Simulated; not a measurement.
# PbTe4Ag2Rb2, revPBE: a self-consistent calculation at fixed positions

Program: an electronic-structure code (development build), plane waves with its own PAW datasets. The cell is a known structure type with other elements put in, at an estimated volume, with no exact symmetry. It was generated, and needn't be a real material.

## Input

Lengths are in Å, energies in eV and positions fractional. Keys for the starting density, mixing and convergence are left out.

```yaml
crystal:
  lattice:
    - [6.21132877, 0.08936465, 0.01873893]
    - [3.00155229, -7.85009538, -0.000423]
    - [-0.01876793, -0.00841897, -6.39502006]
  atoms:
    - { symbol: Pb, position: [0.995915, 0.996273, 0.991437] }
    - { symbol: Te, position: [0.14108, 0.215706, 0.242996] }
    - { symbol: Te, position: [0.861929, 0.77963, 0.242741] }
    - { symbol: Te, position: [0.34577, 0.782805, 0.756623] }
    - { symbol: Te, position: [0.649837, 0.220317, 0.758627] }
    - { symbol: Ag, position: [0.001417, 0.002744, 0.498826] }
    - { symbol: Ag, position: [0.48612, 0.006356, 0.007712] }
    - { symbol: Rb, position: [0.499419, 0.50262, 0.262344] }
    - { symbol: Rb, position: [0.98916, 0.499307, 0.754148] }
kpoints:
  mp_grid: { grid: [3, 3, 3], shift: [0.5, 0.5, 0.0] }
magnetization:
  spin_polarized: false
scf:
  occupations: { method: fermi_dirac, width: 0.0191 }
  lower_state_search: "off"
hamiltonian:
  pseudopotentials: { kind: paw }
  xc: revpbe
basis:
  ecutwfc: 420
```

## Result

- Free energy: -61601.9943 eV per cell, -6844.6660 eV per atom (its zero depends on the PAW datasets)
- Energy extrapolated to zero smearing: -61601.9943 eV per cell
- Valence electrons: 134
- k-points at the start of the run: 14
- Spin: not polarised

Electrons near each atom are the smooth valence density's integral over a sphere (radii in Å: Pb 1.40, Te 1.40, Ag 1.40, Rb 1.40). The spheres may overlap, only waves up to 11 Å⁻¹ are summed, and the values aren't ionic charges.

| Atom | Electrons |
|---|---|
| Pb 1 | 12.14 |
| Te 2 | 14.18 |
| Te 3 | 14.17 |
| Te 4 | 14.18 |
| Te 5 | 14.17 |
| Ag 6 | 18.08 |
| Ag 7 | 18.10 |
| Rb 8 | 7.46 |
| Rb 9 | 7.46 |

Long-wave Fourier components of the smooth valence density, as its integral over the cell times exp(-iG·r), in electrons:

| h k l | d, Å | Re | Im |
|---|---|---|---|
| 0 1 0 | 7.892 | 44.2 | -0.60 |
| 0 0 1 | 6.395 | 14.0 | -0.32 |
| 1 0 0 | 5.833 | 13.2 | -1.27 |
| 1 1 0 | 5.725 | 13.1 | -1.28 |
| 0 1 1 | 4.975 | 11.5 | -0.72 |
| 0 1 -1 | 4.963 | 11.0 | 0.20 |
| 1 0 -1 | 4.324 | -19.7 | 15.8 |
| 1 0 1 | 4.296 | -20.6 | -17.4 |
| 1 1 -1 | 4.275 | -21.4 | -20.9 |
| 1 1 1 | 4.256 | -21.1 | 21.4 |
| 1 -1 0 | 4.070 | 8.67 | -3.01 |
| 1 2 0 | 3.961 | 8.11 | -0.01 |
| 0 2 0 | 3.946 | 7.37 | -1.60 |
| 1 -1 -1 | 3.443 | -19.9 | 44.4 |

This state isn't known to be the ground state.
